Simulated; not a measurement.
# SrF6Cr, PBE +U: a self-consistent calculation at fixed positions

Program: an electronic-structure code (development build), plane waves with its own PAW datasets. The cell is a known structure type with other elements put in, then strained and with its atoms displaced. It was generated, and needn't be a real material.

## Input

Lengths are in Å, energies in eV and positions fractional. Keys for the starting density, mixing and convergence are left out.

```yaml
crystal:
  lattice:
    - [3.714033, 2.162875, 2.456689]
    - [-3.631104, 2.164802, 2.327253]
    - [0.043134, -4.188337, 2.26807]
  atoms:
    - { symbol: Sr, position: [0.497893, 0.499981, 0.492696] }
    - { symbol: F, position: [0.257029, 0.895282, 0.255337] }
    - { symbol: F, position: [0.259564, 0.256194, 0.898634] }
    - { symbol: F, position: [0.894677, 0.262712, 0.259095] }
    - { symbol: F, position: [0.736287, 0.098879, 0.741283] }
    - { symbol: F, position: [0.115585, 0.736258, 0.735538] }
    - { symbol: F, position: [0.74224, 0.748239, 0.112679] }
    - { symbol: Cr, position: [0.998659, 0.991671, 0.99475] }
kpoints:
  mp_grid: { grid: [4, 4, 4], shift: [0.0, 0.5, 0.5] }
magnetization:
  spin_polarized: true
scf:
  occupations: { method: fermi_dirac }
hamiltonian:
  pseudopotentials: { kind: paw }
  xc: pbe
  hubbard:
    projectors: all-electron-ortho-atomic
    sites: [{ species: Cr, l: d, u_eff: 1.65 }]
basis:
  ecutwfc: 420
```

## Result

- Free energy: -11778.0339 eV per cell, -1472.2542 eV per atom (its zero depends on the PAW datasets)
- Energy extrapolated to zero smearing: -11778.0228 eV per cell
- Valence electrons: 66
- k-points at the start of the run: 32
- Spin: collinear
- Total spin moment of the cell: about 2.0 μB

Electrons near each atom are the smooth valence density's integral over a sphere (radii in Å: Sr 1.40, F 0.96, Cr 1.40). The spheres may overlap, only waves up to 11 Å⁻¹ are summed, and the values aren't ionic charges. The spin moments are the program's own, from other spheres that don't overlap.

| Atom | Electrons | Spin moment, μB |
|---|---|---|
| Sr 1 | 7.87 | 0.00 |
| F 2 | 6.72 | 0.00 |
| F 3 | 6.71 | 0.01 |
| F 4 | 6.72 | 0.00 |
| F 5 | 6.71 | 0.00 |
| F 6 | 6.73 | 0.00 |
| F 7 | 6.72 | 0.02 |
| Cr 8 | 15.24 | 1.58 |

Eigenvalues of the Hubbard occupation matrices (spin up; spin down):

- Cr 8 3d: 0.32 0.34 0.35 0.95 0.97; 0.16 0.16 0.20 0.29 0.30

Long-wave Fourier components of the smooth valence density, as its integral over the cell times exp(-iG·r), in electrons:

| h k l | d, Å | Re | Im |
|---|---|---|---|
| 1 0 0 | 4.840 | 12.9 | -0.33 |
| 0 1 0 | 4.695 | 13.4 | 0.75 |
| 0 0 1 | 4.627 | 13.0 | -0.33 |
| 1 -1 0 | 3.671 | 11.5 | 0.02 |
| 0 1 -1 | 3.669 | 12.4 | -0.46 |
| 1 0 -1 | 3.664 | 11.4 | -0.14 |
| 1 1 0 | 3.133 | 15.4 | 0.90 |
| 1 0 1 | 3.096 | 15.9 | -0.06 |
| 0 1 1 | 3.017 | 15.7 | 0.63 |
| 1 1 -1 | 2.938 | 13.7 | 0.15 |
| 1 -1 1 | 2.910 | 13.4 | -0.86 |
| 1 -1 -1 | 2.842 | 13.9 | 0.11 |
| 2 0 0 | 2.420 | -5.93 | -0.18 |
| 1 1 1 | 2.348 | -19.4 | 0.64 |

This state isn't known to be the ground state.
